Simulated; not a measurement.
# Ge3Yb2Ag3, PBE: a self-consistent calculation at fixed positions

Program: an electronic-structure code (development build), plane waves with its own PAW datasets. The cell is a crystal's, with a point defect. It was generated, and needn't be a real material.

## Input

Lengths are in Å, energies in eV and positions fractional. Keys for the starting density, mixing and convergence are left out.

```yaml
crystal:
  lattice:
    - [7.099102, -0.001505, 0.02088]
    - [-3.550854, 6.136618, 0.033033]
    - [0.012253, 0.029459, 4.133025]
  atoms:
    - { symbol: Ge, position: [0.942583, 0.93506, 0.023132] }
    - { symbol: Yb, position: [0.427879, 0.411861, 0.009203] }
    - { symbol: Yb, position: [0.995453, 0.582888, 0.995593] }
    - { symbol: Ge, position: [0.319838, 0.664807, 0.553906] }
    - { symbol: Ge, position: [0.693594, 0.368028, 0.48445] }
    - { symbol: Ag, position: [0.232643, 0.967898, 0.504588] }
    - { symbol: Ag, position: [0.73527, 0.766629, 0.579809] }
    - { symbol: Ag, position: [0.974725, 0.222819, 0.485] }
kpoints:
  mp_grid: { grid: [3, 3, 4], shift: [0.0, 0.0, 0.0] }
magnetization:
  spin_polarized: false
scf:
  occupations: { method: tetrahedron }
  lower_state_search: "off"
hamiltonian:
  pseudopotentials: { kind: paw }
  xc: pbe
basis:
  ecutwfc: 420
```

## Result

- Free energy: -63246.9493 eV per cell, -7905.8687 eV per atom (its zero depends on the PAW datasets)
- Valence electrons: 147
- k-points at the start of the run: 19
- Spin: not polarised

Electrons near each atom are the smooth valence density's integral over a sphere (radii in Å: Ge 1.40, Yb 1.40, Ag 1.40). The spheres may overlap, only waves up to 11 Å⁻¹ are summed, and the values aren't ionic charges.

| Atom | Electrons |
|---|---|
| Ge 1 | 13.09 |
| Yb 2 | 22.02 |
| Yb 3 | 22.19 |
| Ge 4 | 12.95 |
| Ge 5 | 12.97 |
| Ag 6 | 18.07 |
| Ag 7 | 18.32 |
| Ag 8 | 18.06 |

Long-wave Fourier components of the smooth valence density, as its integral over the cell times exp(-iG·r), in electrons:

| h k l | d, Å | Re | Im |
|---|---|---|---|
| 1 -1 0 | 6.146 | 18.0 | -11.4 |
| 1 0 0 | 6.144 | 21.3 | -1.17 |
| 0 1 0 | 6.135 | -18.9 | 9.52 |
| 0 0 1 | 4.133 | -15.7 | 6.73 |
| 2 -1 0 | 3.550 | -20.9 | 14.7 |
| 1 -2 0 | 3.545 | 10.8 | 1.25 |
| 1 1 0 | 3.543 | 16.5 | 1.55 |
| 0 1 1 | 3.450 | -37.9 | 0.42 |
| 1 0 1 | 3.449 | 3.35 | -7.81 |
| 1 -1 -1 | 3.433 | 15.5 | -14.8 |
| 1 -1 1 | 3.426 | 8.87 | -10.7 |
| 1 0 -1 | 3.410 | 6.97 | -1.88 |
| 0 1 -1 | 3.405 | -14.0 | 2.78 |
| 2 -2 0 | 3.073 | 10.6 | 17.0 |

This state isn't known to be the ground state.
